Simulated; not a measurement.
# Ir2P, r2SCAN: a self-consistent calculation at fixed positions

Program: an electronic-structure code (development build), plane waves with its own PAW datasets. The cell matches entry 9009054 of the Crystallography Open Database, at 0.985 times its volume per atom.

## Input

Lengths are in Å, energies in eV and positions fractional. Keys for the starting density, mixing and convergence are left out.

```yaml
crystal:
  lattice:
    - [0.0, 2.75360762, 2.75360762]
    - [2.75360762, 0.0, 2.75360762]
    - [2.75360762, 2.75360762, 0.0]
  atoms:
    - { symbol: Ir, position: [0.25, 0.25, 0.25] }
    - { symbol: Ir, position: [0.75, 0.75, 0.75] }
    - { symbol: P, position: [0.0, 0.0, 0.0] }
kpoints:
  mp_grid: { grid: [6, 6, 6], shift: [0.0, 0.0, 0.0] }
magnetization:
  spin_polarized: false
scf:
  occupations: { method: gaussian, width: 0.0941 }
  lower_state_search: "off"
hamiltonian:
  pseudopotentials: { kind: paw }
  xc: r2scan
basis:
  ecutwfc: 500
```

## Result

- Free energy: -24657.9920 eV per cell, -8219.3307 eV per atom (its zero depends on the PAW datasets)
- Energy extrapolated to zero smearing: -24657.9870 eV per cell
- Valence electrons: 39
- k-points at the start of the run: 16
- Spin: not polarised

Electrons near each atom are the smooth valence density's integral over a sphere (radii in Å: Ir 1.40, P 1.39). The spheres may overlap, only waves up to 11 Å⁻¹ are summed, and the values aren't ionic charges.

| Atom | Electrons |
|---|---|
| Ir 1 | 16.44 |
| Ir 2 | 16.44 |
| P 3 | 5.86 |

Long-wave Fourier components of the smooth valence density, as its integral over the cell times exp(-iG·r), in electrons:

| h k l | d, Å | Re | Im |
|---|---|---|---|
| 0 0 1 | 3.180 | 1.94 | 0.00 |
| 0 1 0 | 3.180 | 1.94 | 0.00 |
| 1 0 0 | 3.180 | 1.94 | 0.00 |
| 1 1 1 | 3.180 | 1.94 | 0.00 |
| 0 1 1 | 2.754 | -16.8 | 0.00 |
| 1 0 1 | 2.754 | -16.8 | 0.00 |
| 1 1 0 | 2.754 | -16.8 | 0.00 |
| 1 2 1 | 1.947 | 11.0 | 0.00 |
| 2 1 1 | 1.947 | 11.0 | 0.00 |
| 0 1 -1 | 1.947 | 11.0 | 0.00 |
| 1 0 -1 | 1.947 | 11.0 | 0.00 |
| 1 1 2 | 1.947 | 11.0 | 0.00 |
| 1 -1 0 | 1.947 | 11.0 | 0.00 |
| 0 1 2 | 1.661 | -0.21 | 0.00 |

This state isn't known to be the ground state.
